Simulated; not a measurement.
# H2Pd4O8Li2, r2SCAN: a self-consistent calculation at fixed positions

Program: an electronic-structure code (development build), plane waves with its own PAW datasets. The cell is a known structure type with other elements put in, at an estimated volume. It was generated, and needn't be a real material.

## Input

Lengths are in Å, energies in eV and positions fractional. Keys for the starting density, mixing and convergence are left out.

```yaml
crystal:
  lattice:
    - [6.263094, 0.0, 0.0]
    - [0.0, 6.263094, 0.0]
    - [0.0, 0.0, 3.94741]
  atoms:
    - { symbol: H, position: [0.25, 0.25, 0.4956] }
    - { symbol: H, position: [0.75, 0.75, 0.5044] }
    - { symbol: Pd, position: [0.0, 0.0, 0.0] }
    - { symbol: Pd, position: [0.5, 0.0, 0.0] }
    - { symbol: Pd, position: [0.5, 0.5, 0.0] }
    - { symbol: Pd, position: [0.0, 0.5, 0.0] }
    - { symbol: O, position: [0.25, 0.9778, 0.235] }
    - { symbol: O, position: [0.5222, 0.25, 0.235] }
    - { symbol: O, position: [0.25, 0.5222, 0.235] }
    - { symbol: O, position: [0.9778, 0.25, 0.235] }
    - { symbol: O, position: [0.75, 0.0222, 0.765] }
    - { symbol: O, position: [0.0222, 0.75, 0.765] }
    - { symbol: O, position: [0.75, 0.4778, 0.765] }
    - { symbol: O, position: [0.4778, 0.75, 0.765] }
    - { symbol: Li, position: [0.75, 0.25, 0.5] }
    - { symbol: Li, position: [0.25, 0.75, 0.5] }
kpoints:
  mp_grid: { grid: [3, 3, 5], shift: [0.5, 0.5, 0.0] }
magnetization:
  spin_polarized: false
scf:
  occupations: { method: fermi_dirac }
  lower_state_search: "off"
hamiltonian:
  pseudopotentials: { kind: paw }
  xc: r2scan
basis:
  ecutwfc: 500
```

## Result

- Free energy: -32915.8330 eV per cell, -2057.2396 eV per atom (its zero depends on the PAW datasets)
- Energy extrapolated to zero smearing: -32915.6684 eV per cell
- Valence electrons: 128
- k-points at the start of the run: 9
- Spin: not polarised

Electrons near each atom are the smooth valence density's integral over a sphere (radii in Å: H 0.66, Pd 1.40, O 0.95, Li 1.40). The spheres may overlap, only waves up to 11 Å⁻¹ are summed, and the values aren't ionic charges.

| Atom | Electrons |
|---|---|
| H 1 | 0.37 |
| H 2 | 0.37 |
| Pd 3 | 18.70 |
| Pd 4 | 18.70 |
| Pd 5 | 18.70 |
| Pd 6 | 18.70 |
| O 7 | 5.84 |
| O 8 | 5.84 |
| O 9 | 5.84 |
| O 10 | 5.84 |
| O 11 | 5.84 |
| O 12 | 5.84 |
| O 13 | 5.84 |
| O 14 | 5.84 |
| Li 15 | 5.36 |
| Li 16 | 5.36 |

Long-wave Fourier components of the smooth valence density, as its integral over the cell times exp(-iG·r), in electrons:

| h k l | d, Å | Re | Im |
|---|---|---|---|
| 1 1 0 | 4.429 | 9.05 | 0.00 |
| 1 -1 0 | 4.429 | -9.05 | 0.00 |
| 0 0 1 | 3.947 | 52.3 | 0.00 |
| 0 1 1 | 3.340 | -16.1 | 0.00 |
| 0 1 -1 | 3.340 | 16.1 | 0.00 |
| 1 0 1 | 3.340 | -16.1 | 0.00 |
| 1 0 -1 | 3.340 | 16.1 | 0.00 |
| 0 2 0 | 3.131 | 41.7 | 0.00 |
| 2 0 0 | 3.131 | 41.7 | 0.00 |
| 1 1 1 | 2.947 | -2.38 | 0.00 |
| 1 1 -1 | 2.947 | -2.38 | 0.00 |
| 1 -1 1 | 2.947 | 2.38 | 0.00 |
| 1 -1 -1 | 2.947 | 2.38 | 0.00 |
| 0 2 1 | 2.453 | 42.4 | 0.00 |

This state isn't known to be the ground state.
